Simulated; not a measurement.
# Te2Rb4O6, PBE: a self-consistent calculation at fixed positions

Program: an electronic-structure code (development build), plane waves with its own PAW datasets. The cell matches entry 7222622 of the Crystallography Open Database, at 0.998 times its volume per atom.

## Input

Lengths are in Å, energies in eV and positions fractional. Keys for the starting density, mixing and convergence are left out.

```yaml
crystal:
  lattice:
    - [0.0, 6.474861, 0.0]
    - [5.615543, -3.237431, 0.0]
    - [0.0, 0.0, -7.48406]
  atoms:
    - { symbol: Te, position: [0.34, 0.68, 0.648] }
    - { symbol: Te, position: [0.66, 0.32, 0.352] }
    - { symbol: Rb, position: [0.666, 0.332, 0.875] }
    - { symbol: Rb, position: [0.334, 0.668, 0.125] }
    - { symbol: O, position: [0.766, 0.532, 0.546] }
    - { symbol: O, position: [0.234, 0.468, 0.454] }
    - { symbol: Rb, position: [0.0, 0.0, 0.5] }
    - { symbol: Rb, position: [0.0, 0.0, 0.0] }
    - { symbol: O, position: [0.19, 0.81, 0.781] }
    - { symbol: O, position: [0.38, 0.19, 0.219] }
    - { symbol: O, position: [0.81, 0.19, 0.219] }
    - { symbol: O, position: [0.62, 0.81, 0.781] }
kpoints:
  mp_grid: { grid: [3, 3, 3], shift: [0.0, 0.5, 0.5] }
magnetization:
  spin_polarized: false
scf:
  occupations: { method: fermi_dirac }
  lower_state_search: "off"
hamiltonian:
  pseudopotentials: { kind: paw }
  xc: pbe
basis:
  ecutwfc: 420
```

## Result

- Free energy: -30429.9361 eV per cell, -2535.8280 eV per atom (its zero depends on the PAW datasets)
- Energy extrapolated to zero smearing: -30429.8160 eV per cell
- Valence electrons: 104
- k-points at the start of the run: 10
- Spin: not polarised

Electrons near each atom are the smooth valence density's integral over a sphere (radii in Å: Te 1.40, Rb 1.40, O 0.95). The spheres may overlap, only waves up to 11 Å⁻¹ are summed, and the values aren't ionic charges.

| Atom | Electrons |
|---|---|
| Te 1 | 14.88 |
| Te 2 | 14.88 |
| Rb 3 | 7.47 |
| Rb 4 | 7.47 |
| O 5 | 5.64 |
| O 6 | 5.64 |
| Rb 7 | 7.50 |
| Rb 8 | 7.51 |
| O 9 | 5.68 |
| O 10 | 5.68 |
| O 11 | 5.68 |
| O 12 | 5.68 |

Long-wave Fourier components of the smooth valence density, as its integral over the cell times exp(-iG·r), in electrons:

| h k l | d, Å | Re | Im |
|---|---|---|---|
| 0 0 1 | 7.484 | -13.0 | 0.00 |
| 0 1 0 | 5.615 | -6.85 | 0.00 |
| 1 0 0 | 5.609 | -10.2 | 0.00 |
| 1 -1 0 | 5.609 | -10.2 | 0.00 |
| 0 1 1 | 4.492 | -16.9 | 0.00 |
| 0 1 -1 | 4.492 | 44.2 | 0.00 |
| 1 0 1 | 4.489 | 9.72 | 0.00 |
| 1 0 -1 | 4.489 | -6.76 | 0.00 |
| 1 -1 1 | 4.489 | -6.76 | 0.00 |
| 1 -1 -1 | 4.489 | 9.72 | 0.00 |
| 0 0 2 | 3.742 | -5.87 | 0.00 |
| 1 -2 0 | 3.241 | 35.8 | 0.00 |
| 1 1 0 | 3.241 | 35.8 | 0.00 |
| 2 -1 0 | 3.237 | 30.4 | 0.00 |

This state isn't known to be the ground state.
